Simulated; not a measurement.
# Au2Zn2, PBE: a self-consistent calculation at fixed positions

Program: an electronic-structure code (development build), plane waves with its own PAW datasets. The cell is disordered. It was generated, and needn't be a real material.

## Input

Lengths are in Å, energies in eV and positions fractional. Keys for the starting density, mixing and convergence are left out.

```yaml
crystal:
  lattice:
    - [3.68275, -0.129251, 0.093416]
    - [0.653087, 4.253439, 0.38283]
    - [-0.284026, 0.717024, 4.346032]
  atoms:
    - { symbol: Au, position: [0.952602, 0.853562, 0.634793] }
    - { symbol: Au, position: [0.895778, 0.37514, 0.149588] }
    - { symbol: Zn, position: [0.51111, 0.427866, 0.621093] }
    - { symbol: Zn, position: [0.494119, 0.932848, 0.054016] }
kpoints:
  mp_grid: { grid: [5, 4, 4], shift: [0.5, 0.5, 0.5] }
magnetization:
  spin_polarized: false
scf:
  occupations: { method: fermi_dirac }
  lower_state_search: "off"
hamiltonian:
  pseudopotentials: { kind: paw }
  xc: pbe
basis:
  ecutwfc: 420
```

## Result

- Free energy: -32936.9302 eV per cell, -8234.2326 eV per atom (its zero depends on the PAW datasets)
- Energy extrapolated to zero smearing: -32936.9010 eV per cell
- Valence electrons: 62
- k-points at the start of the run: 40
- Spin: not polarised

Electrons near each atom are the smooth valence density's integral over a sphere (radii in Å: Au 1.40, Zn 1.40). The spheres may overlap, only waves up to 11 Å⁻¹ are summed, and the values aren't ionic charges.

| Atom | Electrons |
|---|---|
| Au 1 | 17.95 |
| Au 2 | 17.97 |
| Zn 3 | 11.38 |
| Zn 4 | 11.31 |

Long-wave Fourier components of the smooth valence density, as its integral over the cell times exp(-iG·r), in electrons:

| h k l | d, Å | Re | Im |
|---|---|---|---|
| 0 0 1 | 4.275 | 1.09 | 2.66 |
| 0 1 0 | 4.159 | -1.36 | 1.02 |
| 1 0 0 | 3.650 | 5.21 | 12.6 |
| 0 1 1 | 3.430 | -8.28 | -0.92 |
| 1 1 0 | 2.945 | 2.74 | -1.16 |
| 1 0 -1 | 2.886 | -6.27 | 3.23 |
| 1 0 1 | 2.677 | -1.08 | -0.92 |
| 0 1 -1 | 2.672 | 12.1 | -7.81 |
| 1 -1 0 | 2.578 | -2.27 | -5.55 |
| 1 1 1 | 2.563 | -32.7 | -6.46 |
| 1 -1 -1 | 2.440 | -30.1 | -10.3 |
| 1 1 -1 | 2.307 | 2.56 | -25.2 |
| 0 0 2 | 2.138 | 2.22 | -26.1 |
| 0 1 2 | 2.124 | 5.26 | 5.66 |

This state isn't known to be the ground state.
